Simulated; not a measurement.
# TiK2F6, r2SCAN: a self-consistent calculation at fixed positions

Program: an electronic-structure code (development build), plane waves with its own PAW datasets. The cell is a known structure type with other elements put in, then strained and with its atoms displaced. It was generated, and needn't be a real material.

## Input

Lengths are in Å, energies in eV and positions fractional. Keys for the starting density, mixing and convergence are left out.

```yaml
crystal:
  lattice:
    - [6.06666, -0.000221, 0.104038]
    - [-3.033522, 5.308895, -0.001708]
    - [0.083793, 0.04679, 4.862524]
  atoms:
    - { symbol: Ti, position: [0.994179, 0.988793, 0.994991] }
    - { symbol: K, position: [0.669647, 0.333262, 0.315114] }
    - { symbol: K, position: [0.334847, 0.657806, 0.695854] }
    - { symbol: F, position: [0.145705, 0.858123, 0.197244] }
    - { symbol: F, position: [0.13523, 0.285817, 0.202916] }
    - { symbol: F, position: [0.707824, 0.860955, 0.214585] }
    - { symbol: F, position: [0.855052, 0.139758, 0.796964] }
    - { symbol: F, position: [0.298153, 0.155334, 0.784617] }
    - { symbol: F, position: [0.849195, 0.709497, 0.792907] }
kpoints:
  mp_grid: { grid: [4, 4, 4], shift: [0.5, 0.5, 0.0] }
magnetization:
  spin_polarized: false
scf:
  occupations: { method: fermi_dirac }
  lower_state_search: "off"
hamiltonian:
  pseudopotentials: { kind: paw }
  xc: r2scan
total_charge: -2
basis:
  ecutwfc: 500
```

## Result

- Free energy: -10446.7723 eV per cell, -1160.7525 eV per atom (its zero depends on the PAW datasets)
- Energy extrapolated to zero smearing: -10446.6274 eV per cell
- Valence electrons: 74
- k-points at the start of the run: 32
- Spin: not polarised

Electrons near each atom are the smooth valence density's integral over a sphere (radii in Å: Ti 1.40, K 1.40, F 0.96). The spheres may overlap, only waves up to 11 Å⁻¹ are summed, and the values aren't ionic charges.

| Atom | Electrons |
|---|---|
| Ti 1 | 13.37 |
| K 2 | 7.85 |
| K 3 | 7.85 |
| F 4 | 6.82 |
| F 5 | 6.80 |
| F 6 | 6.82 |
| F 7 | 6.82 |
| F 8 | 6.80 |
| F 9 | 6.82 |

Long-wave Fourier components of the smooth valence density, as its integral over the cell times exp(-iG·r), in electrons:

| h k l | d, Å | Re | Im |
|---|---|---|---|
| 0 1 0 | 5.308 | 15.5 | 0.04 |
| 1 -1 0 | 5.267 | 16.0 | 0.54 |
| 1 0 0 | 5.264 | 15.3 | 0.88 |
| 0 0 1 | 4.860 | 15.0 | 0.58 |
| 1 0 1 | 3.643 | 16.4 | -0.73 |
| 0 1 1 | 3.619 | 11.3 | 0.31 |
| 1 -1 1 | 3.608 | 11.0 | 1.35 |
| 0 1 -1 | 3.551 | 15.4 | 1.50 |
| 1 -1 -1 | 3.536 | 14.7 | -1.26 |
| 1 0 -1 | 3.503 | 11.3 | 0.32 |
| 1 -2 0 | 3.057 | 8.40 | -0.59 |
| 1 1 0 | 3.056 | 8.12 | 1.06 |
| 2 -1 0 | 3.032 | 7.98 | 0.35 |
| 0 2 0 | 2.654 | -11.5 | 0.70 |

This state isn't known to be the ground state.
